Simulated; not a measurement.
# Ag5Ba2LaS6, r2SCAN: a self-consistent calculation at fixed positions

Program: an electronic-structure code (development build), plane waves with its own PAW datasets. The cell is strained, with displaced atoms. It was generated, and needn't be a real material.

## Input

Lengths are in Å, energies in eV and positions fractional. Keys for the starting density, mixing and convergence are left out.

```yaml
crystal:
  lattice:
    - [0.031932, 4.178651, -0.089365]
    - [6.886937, -2.036815, -0.154242]
    - [1.252858, 0.243212, -10.83711]
  atoms:
    - { symbol: Ag, position: [0.071329, 0.050619, 0.737004] }
    - { symbol: Ag, position: [0.005975, 0.97497, 0.238838] }
    - { symbol: Ag, position: [0.059593, 0.0247, 0.000785] }
    - { symbol: Ba, position: [0.221746, 0.497025, 0.305759] }
    - { symbol: Ba, position: [0.729523, 0.516027, 0.707085] }
    - { symbol: La, position: [0.530877, 0.005995, 0.502884] }
    - { symbol: S, position: [0.134279, 0.280178, 0.901874] }
    - { symbol: S, position: [0.866974, 0.682953, 0.092789] }
    - { symbol: S, position: [0.13597, 0.253193, 0.555793] }
    - { symbol: S, position: [0.848556, 0.766602, 0.446769] }
    - { symbol: Ag, position: [0.429503, 0.703859, 0.955001] }
    - { symbol: Ag, position: [0.702207, 0.341316, 0.035293] }
    - { symbol: S, position: [0.410304, 0.853459, 0.741083] }
    - { symbol: S, position: [0.595813, 0.163065, 0.248542] }
kpoints:
  mp_grid: { grid: [5, 3, 2], shift: [0.5, 0.5, 0.5] }
magnetization:
  spin_polarized: false
scf:
  occupations: { method: fermi_dirac }
  lower_state_search: "off"
hamiltonian:
  pseudopotentials: { kind: paw }
  xc: r2scan
basis:
  ecutwfc: 500
```

## Result

- Free energy: -61662.4525 eV per cell, -4404.4609 eV per atom (its zero depends on the PAW datasets)
- Energy extrapolated to zero smearing: -61662.4524 eV per cell
- Valence electrons: 162
- k-points at the start of the run: 15
- Spin: not polarised

Electrons near each atom are the smooth valence density's integral over a sphere (radii in Å: Ag 1.40, Ba 1.40, La 1.40, S 1.32). The spheres may overlap, only waves up to 11 Å⁻¹ are summed, and the values aren't ionic charges.

| Atom | Electrons |
|---|---|
| Ag 1 | 18.42 |
| Ag 2 | 18.22 |
| Ag 3 | 18.67 |
| Ba 4 | 7.36 |
| Ba 5 | 7.36 |
| La 6 | 8.35 |
| S 7 | 6.02 |
| S 8 | 5.47 |
| S 9 | 5.59 |
| S 10 | 5.52 |
| Ag 11 | 18.10 |
| Ag 12 | 18.16 |
| S 13 | 5.61 |
| S 14 | 5.50 |

Long-wave Fourier components of the smooth valence density, as the integral over the cell of the density times exp(-iG·r), in electrons:

| h k l | d, Å | Re | Im |
|---|---|---|---|
| 0 0 1 | 10.789 | 36.5 | 1.60 |
| 0 1 0 | 6.834 | 32.9 | -3.75 |
| 0 1 1 | 6.187 | -4.04 | 0.10 |
| 0 1 -1 | 5.433 | -3.44 | -1.28 |
| 0 0 2 | 5.395 | 10.8 | -3.39 |
| 0 1 2 | 4.564 | -26.6 | -3.12 |
| 1 0 0 | 4.004 | 22.2 | -3.04 |
| 1 -1 0 | 3.983 | 29.6 | -3.71 |
| 0 1 -2 | 3.967 | -4.54 | 4.04 |
| 1 0 1 | 3.859 | 12.4 | -3.77 |
| 1 -1 -1 | 3.737 | 11.8 | -6.04 |
| 1 -1 1 | 3.735 | -0.46 | 0.80 |
| 1 0 -1 | 3.656 | -8.67 | 7.44 |
| 0 0 3 | 3.596 | 32.3 | 1.36 |

This state isn't known to be the ground state.
